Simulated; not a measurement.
# TlLa3, PBE: a self-consistent calculation at fixed positions

Program: an electronic-structure code (development build), plane waves with its own PAW datasets. The cell matches entry 1538087 of the Crystallography Open Database, at 0.975 times its volume per atom.

## Input

Lengths are in Å, energies in eV and positions fractional. Keys for the starting density, mixing and convergence are left out.

```yaml
crystal:
  lattice:
    - [5.087328, 0.0, 0.0]
    - [0.0, 5.087328, 0.0]
    - [0.0, 0.0, 5.087328]
  atoms:
    - { symbol: Tl, position: [0.0, 0.0, 0.0] }
    - { symbol: La, position: [0.0, 0.5, 0.5] }
    - { symbol: La, position: [0.5, 0.0, 0.5] }
    - { symbol: La, position: [0.5, 0.5, 0.0] }
kpoints:
  mp_grid: { grid: [4, 4, 4], shift: [0.0, 0.0, 0.0] }
magnetization:
  spin_polarized: false
scf:
  occupations: { method: gaussian, width: 0.0459 }
  lower_state_search: "off"
hamiltonian:
  pseudopotentials: { kind: paw }
  xc: pbe
basis:
  ecutwfc: 420
```

## Result

- Free energy: -30195.3390 eV per cell, -7548.8347 eV per atom (its zero depends on the PAW datasets)
- Energy extrapolated to zero smearing: -30195.3315 eV per cell
- Valence electrons: 46
- k-points at the start of the run: 10
- Spin: not polarised

Electrons near each atom are the smooth valence density's integral over a sphere (radii in Å: Tl 1.40, La 1.40). The spheres may overlap, only waves up to 11 Å⁻¹ are summed, and the values aren't ionic charges.

| Atom | Electrons |
|---|---|
| Tl 1 | 11.35 |
| La 2 | 8.28 |
| La 3 | 8.28 |
| La 4 | 8.28 |

Long-wave Fourier components of the smooth valence density, as its integral over the cell times exp(-iG·r), in electrons:

| h k l | d, Å | Re | Im |
|---|---|---|---|
| 0 0 1 | 5.087 | 2.86 | 0.00 |
| 0 1 0 | 5.087 | 2.86 | 0.00 |
| 1 0 0 | 5.087 | 2.86 | 0.00 |
| 0 1 1 | 3.597 | 3.08 | 0.00 |
| 0 1 -1 | 3.597 | 3.08 | 0.00 |
| 1 0 1 | 3.597 | 3.08 | 0.00 |
| 1 0 -1 | 3.597 | 3.08 | 0.00 |
| 1 1 0 | 3.597 | 3.08 | 0.00 |
| 1 -1 0 | 3.597 | 3.08 | 0.00 |
| 1 1 1 | 2.937 | 18.1 | 0.00 |
| 1 1 -1 | 2.937 | 18.1 | 0.00 |
| 1 -1 1 | 2.937 | 18.1 | 0.00 |
| 1 -1 -1 | 2.937 | 18.1 | 0.00 |
| 0 0 2 | 2.544 | 14.2 | 0.00 |

This state isn't known to be the ground state.
